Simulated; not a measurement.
# Ag2In2Te4, a composed functional: a self-consistent calculation at fixed positions

Program: an electronic-structure code (development build), plane waves with its own PAW datasets. The cell is disordered. It was generated, and needn't be a real material.

## Input

Lengths are in Å, energies in eV and positions fractional. Keys for the starting density, mixing and convergence are left out.

```yaml
crystal:
  lattice:
    - [4.893266, -0.530559, 1.048796]
    - [-0.152101, 7.077744, 0.208252]
    - [-3.92995, -0.161105, 6.986459]
  atoms:
    - { symbol: Ag, position: [0.441659, 0.624464, 0.567765] }
    - { symbol: Ag, position: [0.975245, 0.355835, 0.721524] }
    - { symbol: In, position: [0.681588, 0.038034, 0.406651] }
    - { symbol: In, position: [0.443285, 0.601074, 0.04349] }
    - { symbol: Te, position: [0.157531, 0.290223, 0.265647] }
    - { symbol: Te, position: [0.575273, 0.177128, 0.959366] }
    - { symbol: Te, position: [0.015867, 0.880506, 0.802106] }
    - { symbol: Te, position: [0.060549, 0.825058, 0.219511] }
kpoints:
  mp_grid: { grid: [4, 3, 3], shift: [0.0, 0.5, 0.0] }
magnetization:
  spin_polarized: false
scf:
  occupations: { method: fermi_dirac }
  lower_state_search: "off"
hamiltonian:
  pseudopotentials: { kind: paw }
  xc: { exchange: { rpw86: 0.65, slater: 0.35 }, correlation: pbesol }
basis:
  ecutwfc: 420
```

## Result

- Free energy: -54062.8270 eV per cell, -6757.8534 eV per atom (its zero depends on the PAW datasets)
- Energy extrapolated to zero smearing: -54062.7358 eV per cell
- Valence electrons: 128
- k-points at the start of the run: 19
- Spin: not polarised

Electrons near each atom are the smooth valence density's integral over a sphere (radii in Å: Ag 1.40, In 1.40, Te 1.40). The spheres may overlap, only waves up to 11 Å⁻¹ are summed, and the values aren't ionic charges.

| Atom | Electrons |
|---|---|
| Ag 1 | 17.79 |
| Ag 2 | 17.79 |
| In 3 | 11.28 |
| In 4 | 11.28 |
| Te 5 | 13.93 |
| Te 6 | 13.91 |
| Te 7 | 13.90 |
| Te 8 | 13.95 |

Long-wave Fourier components of the smooth valence density, as its integral over the cell times exp(-iG·r), in electrons:

| h k l | d, Å | Re | Im |
|---|---|---|---|
| 0 0 1 | 7.664 | 2.27 | 3.85 |
| 0 1 0 | 7.030 | -1.65 | -1.53 |
| 0 1 -1 | 5.233 | 4.29 | 4.99 |
| 0 1 1 | 5.130 | 7.43 | -15.3 |
| 1 0 0 | 4.777 | 7.08 | -8.29 |
| 1 0 -1 | 4.723 | 11.0 | -5.86 |
| 1 -1 0 | 4.193 | 1.74 | 20.6 |
| 1 -1 -1 | 4.130 | 1.29 | -15.2 |
| 0 0 2 | 3.832 | -13.3 | -2.17 |
| 1 1 0 | 3.746 | 19.8 | 9.36 |
| 1 1 -1 | 3.739 | -8.96 | 4.75 |
| 1 0 1 | 3.607 | -9.50 | 3.82 |
| 1 0 -2 | 3.538 | -48.1 | 7.36 |
| 0 2 0 | 3.515 | -14.4 | 3.47 |

This state isn't known to be the ground state.
